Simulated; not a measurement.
# YFe2O4, PBE with spin-orbit coupling: a self-consistent calculation at fixed positions

Program: an electronic-structure code (development build), plane waves with its own PAW datasets. The cell is a known structure type with other elements put in, at an estimated volume. It was generated, and needn't be a real material.

## Input

Lengths are in Å, energies in eV and positions fractional. Keys for the starting density, mixing and convergence are left out.

```yaml
crystal:
  lattice:
    - [3.512395, 0.0, 0.0]
    - [-1.756197, 3.041826, 0.0]
    - [0.0, -2.027881, 8.602508]
  atoms:
    - { symbol: "Y", position: [0.0, 0.0, 0.0] }
    - { symbol: Fe, position: [0.21518, 0.43036, 0.64554], spin: 4, spin_axis: [0.0, -0.22944, 0.97332] }
    - { symbol: Fe, position: [0.78482, 0.56964, 0.35446], spin: -4, spin_axis: [0.0, -0.22944, 0.97332] }
    - { symbol: O, position: [0.1281, 0.2562, 0.3843] }
    - { symbol: O, position: [0.8719, 0.7438, 0.6157] }
    - { symbol: O, position: [0.2926, 0.5852, 0.8778] }
    - { symbol: O, position: [0.7074, 0.4148, 0.1222] }
kpoints:
  mp_grid: { grid: [6, 6, 2], shift: [0.0, 0.0, 0.5] }
magnetization:
  noncollinear: true
  spin_orbit: true
scf:
  occupations: { method: methfessel_paxton, width: 0.0114 }
hamiltonian:
  pseudopotentials: { kind: paw_fr }
  xc: pbe
basis:
  ecutwfc: 420
```

## Result

- Free energy: -15084.3327 eV per cell, -2154.9047 eV per atom (its zero depends on the PAW datasets)
- Energy extrapolated to zero smearing: -15084.3327 eV per cell
- Valence electrons: 67
- k-points at the start of the run: 36
- Spin: spinor wavefunctions
- Total spin moment of the cell: about (0.0, 0.0, 0.0) μB

Electrons near each atom are the smooth valence density's integral over a sphere (radii in Å: Y 1.40, Fe 1.40, O 0.95). The spheres may overlap, only waves up to 11 Å⁻¹ are summed, and the values aren't ionic charges. The spin moments are the program's own, under a smooth weight round each atom that overlaps its neighbours', so an atom can show some of a neighbour's spin and they needn't add up to the total.

| Atom | Electrons | Spin moment (x, y, z), μB |
|---|---|---|
| Y 1 | 9.05 | 0.00, 0.00, 0.00 |
| Fe 2 | 15.48 | 0.00, -0.16, 3.63 |
| Fe 3 | 15.48 | 0.00, 0.16, -3.63 |
| O 4 | 5.65 | 0.00, 0.02, -0.51 |
| O 5 | 5.65 | 0.00, -0.02, 0.51 |
| O 6 | 5.73 | 0.00, -0.01, 0.24 |
| O 7 | 5.73 | 0.00, 0.01, -0.24 |

Long-wave Fourier components of the smooth valence density, as its integral over the cell times exp(-iG·r), in electrons:

| h k l | d, Å | Re | Im |
|---|---|---|---|
| 0 0 1 | 8.602 | -9.00 | 0.00 |
| 0 0 2 | 4.301 | 2.18 | 0.00 |
| 0 1 -1 | 3.021 | 14.1 | 0.00 |
| 1 0 0 | 3.021 | 14.1 | 0.00 |
| 1 -1 0 | 3.021 | 14.1 | 0.00 |
| 0 1 0 | 2.961 | -23.2 | 0.00 |
| 1 0 -1 | 2.961 | -23.2 | 0.00 |
| 1 -1 1 | 2.961 | -23.2 | 0.00 |
| 0 0 3 | 2.868 | 24.5 | 0.00 |
| 0 1 -2 | 2.751 | 14.2 | 0.00 |
| 1 0 1 | 2.751 | 14.1 | 0.00 |
| 1 -1 -1 | 2.751 | 14.1 | 0.00 |
| 0 1 1 | 2.621 | 9.73 | 0.00 |
| 1 0 -2 | 2.621 | 9.73 | 0.00 |

This state isn't known to be the ground state.
